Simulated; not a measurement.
# C4N3SH5, r2SCAN: a self-consistent calculation at fixed positions

Program: an electronic-structure code (development build), plane waves with its own PAW datasets. The system is an isolated atom, molecule or cluster in a periodic box.

## Input

Lengths are in Å, energies in eV and positions fractional. Keys for the starting density, mixing and convergence are left out.

```yaml
crystal:
  lattice:
    - [9.340351, 0.0, 0.0]
    - [0.0, 13.024701, 0.0]
    - [0.0, 0.0, 11.23475]
  atoms:
    - { symbol: C, position: [0.552933337, 0.558452207, 0.564007301] }
    - { symbol: C, position: [0.527417036, 0.665964206, 0.534483455] }
    - { symbol: "N", position: [0.451980546, 0.690440315, 0.435316558] }
    - { symbol: "N", position: [0.402447099, 0.620025749, 0.360560137] }
    - { symbol: C, position: [0.422284596, 0.518468677, 0.38251355] }
    - { symbol: C, position: [0.500849596, 0.483044989, 0.482936726] }
    - { symbol: S, position: [0.530048012, 0.350009137, 0.510057936] }
    - { symbol: "N", position: [0.403254138, 0.336903012, 0.629118354] }
    - { symbol: H, position: [0.614253987, 0.537771712, 0.633536136] }
    - { symbol: H, position: [0.570496243, 0.723371534, 0.590224285] }
    - { symbol: H, position: [0.385746013, 0.459971686, 0.320701677] }
    - { symbol: H, position: [0.416276506, 0.400202551, 0.679298323] }
    - { symbol: H, position: [0.438345906, 0.276628466, 0.678991286] }
kpoints:
  mp_grid: { grid: [1, 1, 1], shift: [0.0, 0.0, 0.0] }
magnetization:
  spin_polarized: false
scf:
  occupations: { method: fermi_dirac }
  lower_state_search: "off"
hamiltonian:
  pseudopotentials: { kind: paw }
  xc: r2scan
total_charge: 1
basis:
  ecutwfc: 500
```

## Result

- Free energy: -3137.8385 eV per cell, -241.3722 eV per atom (its zero depends on the PAW datasets)
- Energy extrapolated to zero smearing: -3137.7516 eV per cell
- Valence electrons: 41
- k-points at the start of the run: 1
- Spin: not polarised

Electrons near each atom are the smooth valence density's integral over a sphere (radii in Å: C 1.06, N 1.02, S 1.32, H 0.66). The spheres may overlap, only waves up to 11 Å⁻¹ are summed, and the values aren't ionic charges.

| Atom | Electrons |
|---|---|
| C 1 | 4.59 |
| C 2 | 4.67 |
| N 3 | 5.41 |
| N 4 | 5.40 |
| C 5 | 4.70 |
| C 6 | 4.52 |
| S 7 | 5.57 |
| N 8 | 5.26 |
| H 9 | 0.98 |
| H 10 | 0.91 |
| H 11 | 0.87 |
| H 12 | 0.97 |
| H 13 | 0.94 |

Long-wave Fourier components of the smooth valence density, as its integral over the cell times exp(-iG·r), in electrons:

| h k l | d, Å | Re | Im |
|---|---|---|---|
| 0 1 0 | 13.025 | -26.9 | 3.45 |
| 0 0 1 | 11.235 | -32.6 | -0.63 |
| 1 0 0 | 9.340 | -35.3 | -6.24 |
| 0 1 1 | 8.507 | 28.2 | -1.75 |
| 0 1 -1 | 8.507 | 14.4 | -5.17 |
| 1 1 0 | 7.590 | 22.8 | 0.53 |
| 1 -1 0 | 7.590 | 23.4 | 7.19 |
| 1 0 1 | 7.182 | 25.5 | 3.80 |
| 1 0 -1 | 7.182 | 31.3 | 2.91 |
| 0 2 0 | 6.512 | 1.22 | -3.53 |
| 1 1 1 | 6.290 | -21.2 | -4.44 |
| 1 1 -1 | 6.290 | -15.8 | 7.14 |
| 1 -1 1 | 6.290 | -10.1 | -2.10 |
| 1 -1 -1 | 6.290 | -26.8 | -8.44 |

This state isn't known to be the ground state.
